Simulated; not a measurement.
# O4Ag4, revPBE: a self-consistent calculation at fixed positions

Program: an electronic-structure code (development build), plane waves with its own PAW datasets. The cell is a slab in vacuum. It was generated, and needn't be a real material.

## Input

Lengths are in Å, energies in eV and positions fractional. Keys for the starting density, mixing and convergence are left out.

```yaml
crystal:
  lattice:
    - [3.458275, 0.0, 0.0]
    - [0.096999, -5.832742, 0.0]
    - [0.0, 0.0, 21.0263542]
  atoms:
    - { symbol: O, position: [0.241286, 0.718766, 0.40425458] }
    - { symbol: O, position: [0.760043, 0.207747, 0.40479501] }
    - { symbol: O, position: [0.745965, 0.069519, 0.53024332] }
    - { symbol: O, position: [0.25685, 0.583563, 0.52946684] }
    - { symbol: Ag, position: [0.005898, 0.740023, 0.5953255] }
    - { symbol: Ag, position: [0.490008, 0.88227, 0.46909263] }
    - { symbol: Ag, position: [0.989366, 0.394773, 0.46738437] }
    - { symbol: Ag, position: [0.541446, 0.24432, 0.59574542] }
kpoints:
  mp_grid: { grid: [5, 3, 1], shift: [0.5, 0.0, 0.0] }
magnetization:
  spin_polarized: false
scf:
  occupations: { method: fermi_dirac, width: 0.1206 }
  lower_state_search: "off"
hamiltonian:
  pseudopotentials: { kind: paw }
  xc: revpbe
efield:
  axis: 3
  dipole_correction: true
basis:
  ecutwfc: 420
```

## Result

- Free energy: -32644.6728 eV per cell, -4080.5841 eV per atom (its zero depends on the PAW datasets)
- Energy extrapolated to zero smearing: -32644.5152 eV per cell
- Valence electrons: 100
- k-points at the start of the run: 8
- Spin: not polarised

Electrons near each atom are the smooth valence density's integral over a sphere (radii in Å: O 0.95, Ag 1.40). The spheres may overlap, only waves up to 11 Å⁻¹ are summed, and the values aren't ionic charges.

| Atom | Electrons |
|---|---|
| O 1 | 5.40 |
| O 2 | 5.39 |
| O 3 | 5.68 |
| O 4 | 5.66 |
| Ag 5 | 18.18 |
| Ag 6 | 18.37 |
| Ag 7 | 18.28 |
| Ag 8 | 18.21 |

Long-wave Fourier components of the smooth valence density, as its integral over the cell times exp(-iG·r), in electrons:

| h k l | d, Å | Re | Im |
|---|---|---|---|
| 0 0 1 | 21.026 | -89.5 | 9.17 |
| 0 0 2 | 10.513 | 61.9 | -13.2 |
| 0 0 3 | 7.009 | -27.7 | 9.45 |
| 0 1 0 | 5.833 | -0.69 | 1.49 |
| 0 1 1 | 5.620 | 0.77 | -1.58 |
| 0 1 -1 | 5.620 | 0.51 | -1.39 |
| 0 0 4 | 5.257 | -1.52 | 0.91 |
| 0 1 2 | 5.100 | -0.66 | 1.51 |
| 0 1 -2 | 5.100 | -0.31 | 1.39 |
| 0 1 3 | 4.483 | 0.40 | -1.20 |
| 0 1 -3 | 4.483 | 0.15 | -1.53 |
| 0 0 5 | 4.205 | 17.8 | -14.0 |
| 0 1 4 | 3.905 | -0.05 | 0.68 |
| 0 1 -4 | 3.905 | -0.03 | 1.78 |

This state isn't known to be the ground state.
